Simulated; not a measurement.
# BrBi2O4YbCu, a composed functional: a self-consistent calculation at fixed positions

Program: an electronic-structure code (development build), plane waves with its own PAW datasets. The cell is a crystal's, with a point defect. It was generated, and needn't be a real material.

## Input

Lengths are in Å, energies in eV and positions fractional. Keys for the starting density, mixing and convergence are left out.

```yaml
crystal:
  lattice:
    - [4.001978, -5.3e-05, -0.000141]
    - [-5.3e-05, 4.001793, 0.000166]
    - [-0.000333, 0.000393, 9.493084]
  atoms:
    - { symbol: Br, position: [0.022767, 0.970209, 0.510422] }
    - { symbol: Bi, position: [0.496903, 0.537073, 0.743167] }
    - { symbol: Bi, position: [0.492023, 0.50453, 0.280099] }
    - { symbol: O, position: [0.494401, 0.947852, 0.848687] }
    - { symbol: O, position: [0.012876, 0.487906, 0.844957] }
    - { symbol: O, position: [0.522036, 0.98875, 0.140161] }
    - { symbol: O, position: [0.983211, 0.527635, 0.146693] }
    - { symbol: Yb, position: [0.005302, 0.999469, 0.98968] }
    - { symbol: Cu, position: [0.981468, 0.982597, 0.725613] }
kpoints:
  mp_grid: { grid: [5, 5, 2], shift: [0.5, 0.5, 0.5] }
magnetization:
  spin_polarized: false
scf:
  occupations: { method: fermi_dirac }
  lower_state_search: standard
hamiltonian:
  pseudopotentials: { kind: paw }
  xc: { exchange: r2scan, correlation: pbesol }
total_charge: -1
basis:
  ecutwfc: 500
```

## Result

- Free energy: -50372.5343 eV per cell, -5596.9483 eV per atom (its zero depends on the PAW datasets)
- Energy extrapolated to zero smearing: -50372.4433 eV per cell
- Valence electrons: 105
- k-points at the start of the run: 25
- Spin: not polarised

Electrons near each atom are the smooth valence density's integral over a sphere (radii in Å: Br 1.40, Bi 1.40, O 0.95, Yb 1.40, Cu 1.40). The spheres may overlap, only waves up to 11 Å⁻¹ are summed, and the values aren't ionic charges.

| Atom | Electrons |
|---|---|
| Br 1 | 6.48 |
| Bi 2 | 13.23 |
| Bi 3 | 12.63 |
| O 4 | 5.86 |
| O 5 | 5.78 |
| O 6 | 5.65 |
| O 7 | 5.65 |
| Yb 8 | 22.18 |
| Cu 9 | 19.15 |

Long-wave Fourier components of the smooth valence density, as its integral over the cell times exp(-iG·r), in electrons:

| h k l | d, Å | Re | Im |
|---|---|---|---|
| 0 0 1 | 9.493 | 24.4 | 20.7 |
| 0 0 2 | 4.747 | -18.9 | -0.60 |
| 1 0 0 | 4.002 | 19.2 | 0.63 |
| 0 1 0 | 4.002 | 19.3 | 7.74 |
| 1 0 -1 | 3.688 | 14.6 | -16.4 |
| 0 1 1 | 3.688 | 10.8 | 17.2 |
| 1 0 1 | 3.688 | 13.5 | 16.8 |
| 0 1 -1 | 3.687 | 18.2 | -16.4 |
| 0 0 3 | 3.164 | 8.25 | -12.3 |
| 1 0 -2 | 3.060 | 18.1 | 2.78 |
| 0 1 2 | 3.060 | 22.0 | -8.76 |
| 1 0 2 | 3.059 | 22.6 | -7.09 |
| 0 1 -2 | 3.059 | 20.6 | 1.69 |
| 1 -1 0 | 2.830 | 30.1 | 2.71 |

This state isn't known to be the ground state.
